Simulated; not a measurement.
# TbV2Ge2, LDA +U with spin-orbit coupling: a self-consistent calculation at fixed positions

Program: an electronic-structure code (development build), plane waves with its own PAW datasets. The cell is a known structure type with other elements put in, at an estimated volume. It was generated, and needn't be a real material.

## Input

Lengths are in Å, energies in eV and positions fractional. Keys for the starting density, mixing and convergence are left out.

```yaml
crystal:
  lattice:
    - [4.145845, 0.0, 0.0]
    - [-2.072923, 3.590412, 0.0]
    - [0.0, 0.0, 6.516158]
  atoms:
    - { symbol: Tb, position: [0.0, 0.0, 0.0], spin: 6, spin_axis: [0.0, 0.0, 1.0] }
    - { symbol: V, position: [0.3333, 0.6667, 0.6438], spin: -2, spin_axis: [0.0, 0.0, 1.0] }
    - { symbol: V, position: [0.6667, 0.3333, 0.3562], spin: 2, spin_axis: [0.0, 0.0, 1.0] }
    - { symbol: Ge, position: [0.3333, 0.6667, 0.2585] }
    - { symbol: Ge, position: [0.6667, 0.3333, 0.7415] }
kpoints:
  mp_grid: { grid: [5, 5, 3], shift: [0.0, 0.0, 0.5] }
magnetization:
  noncollinear: true
  spin_orbit: true
scf:
  occupations: { method: fermi_dirac }
hamiltonian:
  pseudopotentials: { kind: paw_fr }
  xc: lda
  hubbard:
    projectors: all-electron-ortho-atomic
    sites:
      - { species: Tb, l: f, u: 7.62, j: 0.66 }
      - { species: V, l: d, u: 4.53, j: 0.4 }
basis:
  ecutwfc: 420
```

## Result

- Free energy: -23890.5162 eV per cell, -4778.1032 eV per atom (its zero depends on the PAW datasets)
- Energy extrapolated to zero smearing: -23890.4898 eV per cell
- Valence electrons: 73
- k-points at the start of the run: 40
- Spin: spinor wavefunctions
- Total spin moment of the cell: about (-0.5, 0.3, 0.6) μB

Electrons near each atom are the smooth valence density's integral over a sphere (radii in Å: Tb 1.40, V 1.40, Ge 1.40). The spheres may overlap, only waves up to 11 Å⁻¹ are summed, and the values aren't ionic charges. The spin moments are the program's own, under a smooth weight round each atom that overlaps its neighbours', so an atom can show some of a neighbour's spin and they needn't add up to the total.

| Atom | Electrons | Spin moment (x, y, z), μB |
|---|---|---|
| Tb 1 | 16.74 | -2.39, 1.38, 4.92 |
| V 2 | 12.22 | 0.93, -0.54, -1.98 |
| V 3 | 12.22 | 0.85, -0.49, -2.03 |
| Ge 4 | 13.41 | -0.02, 0.01, 0.05 |
| Ge 5 | 13.41 | -0.02, 0.01, 0.05 |

Eigenvalues of the Hubbard occupation matrices (spin and orbital together):

- Tb 1 4f: 0.00 0.00 0.00 0.00 0.01 0.01 1.00 1.00 1.00 1.00 1.00 1.00 1.00 1.00
- V 2 3d: 0.06 0.06 0.09 0.10 0.13 0.21 0.61 0.80 0.83 0.89
- V 3 3d: 0.06 0.06 0.09 0.10 0.13 0.21 0.61 0.80 0.82 0.89

Long-wave Fourier components of the smooth valence density, as its integral over the cell times exp(-iG·r), in electrons:

| h k l | d, Å | Re | Im |
|---|---|---|---|
| 0 0 1 | 6.516 | 0.91 | 0.00 |
| 0 1 0 | 3.590 | -7.08 | -0.02 |
| 1 0 0 | 3.590 | -7.08 | 0.02 |
| 1 -1 0 | 3.590 | -7.10 | 0.05 |
| 0 0 2 | 3.258 | -12.3 | 0.00 |
| 0 1 1 | 3.145 | 23.3 | 0.01 |
| 0 1 -1 | 3.145 | 12.2 | 0.03 |
| 1 0 1 | 3.145 | 12.2 | -0.03 |
| 1 0 -1 | 3.145 | 23.3 | -0.01 |
| 1 -1 1 | 3.145 | 23.3 | -0.03 |
| 1 -1 -1 | 3.145 | 12.2 | -0.05 |
| 0 1 2 | 2.413 | 29.6 | 0.01 |
| 0 1 -2 | 2.413 | 9.33 | -0.04 |
| 1 0 2 | 2.413 | 9.33 | 0.04 |

This state isn't known to be the ground state. An open f shell has many self-consistent states, and a run often ends in a higher one.
